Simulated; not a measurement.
# BeCaF6, RPBE: a self-consistent calculation at fixed positions

Program: an electronic-structure code (development build), plane waves with its own PAW datasets. The cell is a known structure type with other elements put in, at an estimated volume, with no exact symmetry. It was generated, and needn't be a real material.

## Input

Lengths are in Å, energies in eV and positions fractional. Keys for the starting density, mixing and convergence are left out.

```yaml
crystal:
  lattice:
    - [2.74240683, 4.64511916, -0.07904011]
    - [-2.62769501, 4.57889042, -0.01285169]
    - [-0.09675553, -3.12157604, 4.68295061]
  atoms:
    - { symbol: Be, position: [0.973967, 0.005625, 0.969621] }
    - { symbol: Ca, position: [0.449422, 0.504249, 0.482379] }
    - { symbol: F, position: [0.211786, 0.639121, 0.774961] }
    - { symbol: F, position: [0.947173, 0.220509, 0.808659] }
    - { symbol: F, position: [0.611134, 0.94843, 0.786309] }
    - { symbol: F, position: [0.79333, 0.346604, 0.228904] }
    - { symbol: F, position: [0.061105, 0.780751, 0.242557] }
    - { symbol: F, position: [0.342472, 0.088735, 0.220821] }
kpoints:
  mp_grid: { grid: [4, 4, 4], shift: [0.5, 0.5, 0.0] }
magnetization:
  spin_polarized: false
scf:
  occupations: { method: fermi_dirac }
  lower_state_search: "off"
hamiltonian:
  pseudopotentials: { kind: paw }
  xc: rpbe
basis:
  ecutwfc: 420
```

## Result

- Free energy: -6779.4538 eV per cell, -847.4317 eV per atom (its zero depends on the PAW datasets)
- Energy extrapolated to zero smearing: -6779.2298 eV per cell
- Valence electrons: 54
- k-points at the start of the run: 32
- Spin: not polarised

Electrons near each atom are the smooth valence density's integral over a sphere (radii in Å: Be 1.31, Ca 1.40, F 0.96). The spheres may overlap, only waves up to 11 Å⁻¹ are summed, and the values aren't ionic charges.

| Atom | Electrons |
|---|---|
| Be 1 | 2.68 |
| Ca 2 | 8.56 |
| F 3 | 6.60 |
| F 4 | 6.61 |
| F 5 | 6.59 |
| F 6 | 6.55 |
| F 7 | 6.59 |
| F 8 | 6.60 |

Long-wave Fourier components of the smooth valence density, as its integral over the cell times exp(-iG·r), in electrons:

| h k l | d, Å | Re | Im |
|---|---|---|---|
| 0 0 1 | 4.651 | 0.62 | -1.12 |
| 1 1 -1 | 4.403 | -1.92 | -1.98 |
| 1 0 0 | 4.403 | 0.74 | -3.71 |
| 0 1 0 | 4.375 | -0.25 | -1.48 |
| 1 0 -1 | 3.949 | 9.66 | 3.53 |
| 0 1 -1 | 3.815 | 11.8 | -3.00 |
| 1 1 0 | 3.812 | 9.54 | 1.72 |
| 1 1 -2 | 2.808 | 4.06 | -1.70 |
| 0 1 1 | 2.792 | 4.38 | -1.20 |
| 1 0 1 | 2.757 | 4.88 | 1.25 |
| 2 1 -1 | 2.696 | -11.0 | 0.21 |
| 1 -1 0 | 2.684 | -8.77 | 1.69 |
| 1 2 -1 | 2.640 | -6.61 | -0.28 |
| 1 0 -2 | 2.432 | -7.44 | -0.85 |

This state isn't known to be the ground state.
